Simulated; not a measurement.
# Sr2In4As4, a composed functional: a self-consistent calculation at fixed positions

Program: an electronic-structure code (development build), plane waves with its own PAW datasets. The cell is a slab in vacuum. It was generated, and needn't be a real material.

## Input

Lengths are in Å, energies in eV and positions fractional. Keys for the starting density, mixing and convergence are left out.

```yaml
crystal:
  lattice:
    - [18.21585, 0.0, 0.0]
    - [-0.033972, -4.116979, 0.0]
    - [0.0, 0.0, 19.6746854]
  atoms:
    - { symbol: Sr, position: [0.494738, 0.215906, 0.49316519] }
    - { symbol: Sr, position: [0.008712, 0.328395, 0.5040724] }
    - { symbol: In, position: [0.323778, 0.677039, 0.43202724] }
    - { symbol: In, position: [0.834335, 0.78574, 0.55147672] }
    - { symbol: In, position: [0.171096, 0.774818, 0.44609297] }
    - { symbol: In, position: [0.674126, 0.746119, 0.56451015] }
    - { symbol: As, position: [0.397853, 0.716745, 0.56797276] }
    - { symbol: As, position: [0.875882, 0.721899, 0.43852435] }
    - { symbol: As, position: [0.122149, 0.722388, 0.5595895] }
    - { symbol: As, position: [0.620247, 0.740677, 0.43417267] }
kpoints:
  mp_grid: { grid: [1, 5, 1], shift: [0.5, 0.0, 0.0] }
magnetization:
  spin_polarized: false
scf:
  occupations: { method: fermi_dirac, width: 0.0806 }
  lower_state_search: "off"
hamiltonian:
  pseudopotentials: { kind: paw }
  xc: { exchange: r2scan, correlation: pbe }
efield:
  axis: 3
  dipole_correction: true
  amplitude: -0.057
basis:
  ecutwfc: 500
```

## Result

- Free energy: -49005.8236 eV per cell, -4900.5824 eV per atom (its zero depends on the PAW datasets)
- Energy extrapolated to zero smearing: -49005.7163 eV per cell
- Valence electrons: 132
- k-points at the start of the run: 3
- Spin: not polarised

Electrons near each atom are the smooth valence density's integral over a sphere (radii in Å: Sr 1.40, In 1.40, As 1.40). The spheres may overlap, only waves up to 11 Å⁻¹ are summed, and the values aren't ionic charges.

| Atom | Electrons |
|---|---|
| Sr 1 | 7.99 |
| Sr 2 | 8.00 |
| In 3 | 11.26 |
| In 4 | 11.46 |
| In 5 | 11.45 |
| In 6 | 11.27 |
| As 7 | 13.75 |
| As 8 | 13.93 |
| As 9 | 14.01 |
| As 10 | 13.75 |

Long-wave Fourier components of the smooth valence density, as the integral over the cell of the density times exp(-iG·r), in electrons:

| h k l | d, Å | Re | Im |
|---|---|---|---|
| 0 0 1 | 19.675 | -122 | -0.54 |
| 1 0 0 | 18.215 | -0.56 | 0.26 |
| 1 0 1 | 13.366 | -0.85 | -0.26 |
| 1 0 -1 | 13.366 | 0.41 | -0.39 |
| 0 0 2 | 9.837 | 93.7 | 0.90 |
| 2 0 0 | 9.108 | -3.72 | -0.68 |
| 1 0 2 | 8.656 | 3.18 | 0.23 |
| 1 0 -2 | 8.656 | 1.24 | 0.73 |
| 2 0 1 | 8.265 | 2.70 | 2.68 |
| 2 0 -1 | 8.265 | 1.95 | -1.06 |
| 2 0 2 | 6.683 | 0.84 | -4.36 |
| 2 0 -2 | 6.683 | 2.03 | 2.10 |
| 0 0 3 | 6.558 | -55.4 | -0.94 |
| 1 0 3 | 6.170 | -5.58 | 0.02 |

This state isn't known to be the ground state.
